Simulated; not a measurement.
# Tm2Ga4, r2SCAN +U: a self-consistent calculation at fixed positions

Program: an electronic-structure code (development build), plane waves with its own PAW datasets. The cell matches entry 1522399 of the Crystallography Open Database, at 1.001 times its volume per atom.

## Input

Lengths are in Å, energies in eV and positions fractional. Keys for the starting density, mixing and convergence are left out.

```yaml
crystal:
  lattice:
    - [-2.10046266, 3.44025777, 4.03438864]
    - [2.10046266, -3.44025777, 4.03438864]
    - [2.10046266, 3.44025777, -4.03438864]
  atoms:
    - { symbol: Tm, position: [0.8116, 0.5616, 0.25] }
    - { symbol: Tm, position: [0.1884, 0.4384, 0.75] }
    - { symbol: Ga, position: [0.2117, 0.1608, 0.0509] }
    - { symbol: Ga, position: [0.6099, 0.1608, 0.4491] }
    - { symbol: Ga, position: [0.7883, 0.8392, 0.9491] }
    - { symbol: Ga, position: [0.3901, 0.8392, 0.5509] }
kpoints:
  mp_grid: { grid: [4, 5, 5], shift: [0.0, 0.5, 0.0] }
magnetization:
  spin_polarized: false
scf:
  occupations: { method: methfessel_paxton, width: 0.0343 }
hamiltonian:
  pseudopotentials: { kind: paw }
  xc: r2scan
  hubbard:
    projectors: all-electron-ortho-atomic
    sites: [{ species: Tm, l: f, u_eff: 5.68 }]
basis:
  ecutwfc: 500
```

## Result

- Free energy: -41005.2149 eV per cell, -6834.2025 eV per atom (its zero depends on the PAW datasets)
- Energy extrapolated to zero smearing: -41005.2149 eV per cell
- Valence electrons: 98
- k-points at the start of the run: 51
- Spin: not polarised

Electrons near each atom are the smooth valence density's integral over a sphere (radii in Å: Tm 1.40, Ga 1.40). The spheres may overlap, only waves up to 11 Å⁻¹ are summed, and the values aren't ionic charges.

| Atom | Electrons |
|---|---|
| Tm 1 | 20.86 |
| Tm 2 | 20.86 |
| Ga 3 | 12.24 |
| Ga 4 | 12.24 |
| Ga 5 | 12.24 |
| Ga 6 | 12.24 |

Eigenvalues of the Hubbard occupation matrices (for one spin):

- Tm 1 4f: 0.25 1.00 1.00 1.00 1.00 1.00 1.00
- Tm 2 4f: 0.25 1.00 1.00 1.00 1.00 1.00 1.00

Long-wave Fourier components of the smooth valence density, as its integral over the cell times exp(-iG·r), in electrons:

| h k l | d, Å | Re | Im |
|---|---|---|---|
| 0 1 -1 | 5.236 | -2.89 | 0.00 |
| 1 0 0 | 5.236 | 2.89 | 0.00 |
| 1 1 -1 | 4.034 | 7.71 | 0.00 |
| 0 1 0 | 3.726 | -10.9 | 0.00 |
| 1 0 -1 | 3.726 | -10.8 | 0.00 |
| 1 -1 1 | 3.440 | -2.41 | 0.00 |
| 0 2 -1 | 2.680 | 30.2 | 0.00 |
| 1 1 0 | 2.680 | -30.2 | 0.00 |
| 1 1 -2 | 2.680 | 30.2 | 0.00 |
| 2 0 -1 | 2.680 | -30.2 | 0.00 |
| 0 2 -2 | 2.618 | -32.4 | 0.00 |
| 2 0 0 | 2.618 | -32.4 | 0.00 |
| 0 1 -2 | 2.528 | 40.0 | 0.00 |
| 1 0 1 | 2.528 | 40.0 | 0.00 |

This state isn't known to be the ground state.
